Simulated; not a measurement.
# YSe2, PBE: a self-consistent calculation at fixed positions

Program: an electronic-structure code (development build), plane waves with its own PAW datasets. The cell is a known structure type with other elements put in, then strained and with its atoms displaced. It was generated, and needn't be a real material.

## Input

Lengths are in Å, energies in eV and positions fractional. Keys for the starting density, mixing and convergence are left out.

```yaml
crystal:
  lattice:
    - [1.878364, 3.255379, -0.033345]
    - [-1.993699, 3.321968, 0.00236]
    - [-0.057541, -0.02883, 6.35173]
  atoms:
    - { symbol: "Y", position: [0.102354, 0.940827, 0.028098] }
    - { symbol: Se, position: [0.347175, 0.372393, 0.238388] }
    - { symbol: Se, position: [0.678734, 0.650368, 0.782478] }
kpoints:
  mp_grid: { grid: [6, 5, 3], shift: [0.0, 0.0, 0.5] }
magnetization:
  spin_polarized: false
scf:
  occupations: { method: fermi_dirac }
  lower_state_search: "off"
hamiltonian:
  pseudopotentials: { kind: paw }
  xc: pbe
basis:
  ecutwfc: 420
```

## Result

- Free energy: -14789.0822 eV per cell, -4929.6941 eV per atom (its zero depends on the PAW datasets)
- Energy extrapolated to zero smearing: -14789.0346 eV per cell
- Valence electrons: 43
- k-points at the start of the run: 46
- Spin: not polarised

Electrons near each atom are the smooth valence density's integral over a sphere (radii in Å: Y 1.40, Se 1.40). The spheres may overlap, only waves up to 11 Å⁻¹ are summed, and the values aren't ionic charges.

| Atom | Electrons |
|---|---|
| Y 1 | 9.33 |
| Se 2 | 15.24 |
| Se 3 | 15.05 |

Long-wave Fourier components of the smooth valence density, as its integral over the cell times exp(-iG·r), in electrons:

| h k l | d, Å | Re | Im |
|---|---|---|---|
| 0 0 1 | 6.351 | 12.8 | -1.84 |
| 0 1 0 | 3.387 | -9.47 | 3.27 |
| 1 1 0 | 3.287 | -2.06 | -0.35 |
| 1 0 0 | 3.285 | -6.95 | -2.61 |
| 0 0 2 | 3.175 | -16.2 | 0.86 |
| 0 1 1 | 3.002 | -13.2 | 3.61 |
| 0 1 -1 | 2.975 | 18.9 | 2.62 |
| 1 0 -1 | 2.943 | 21.5 | -2.63 |
| 1 1 -1 | 2.931 | -15.8 | 1.34 |
| 1 1 1 | 2.908 | 23.1 | -6.29 |
| 1 0 1 | 2.894 | -16.1 | -0.86 |
| 0 1 2 | 2.330 | 10.8 | -1.32 |
| 1 0 -2 | 2.307 | 16.6 | -0.27 |
| 0 1 -2 | 2.304 | 17.6 | 3.25 |

This state isn't known to be the ground state.
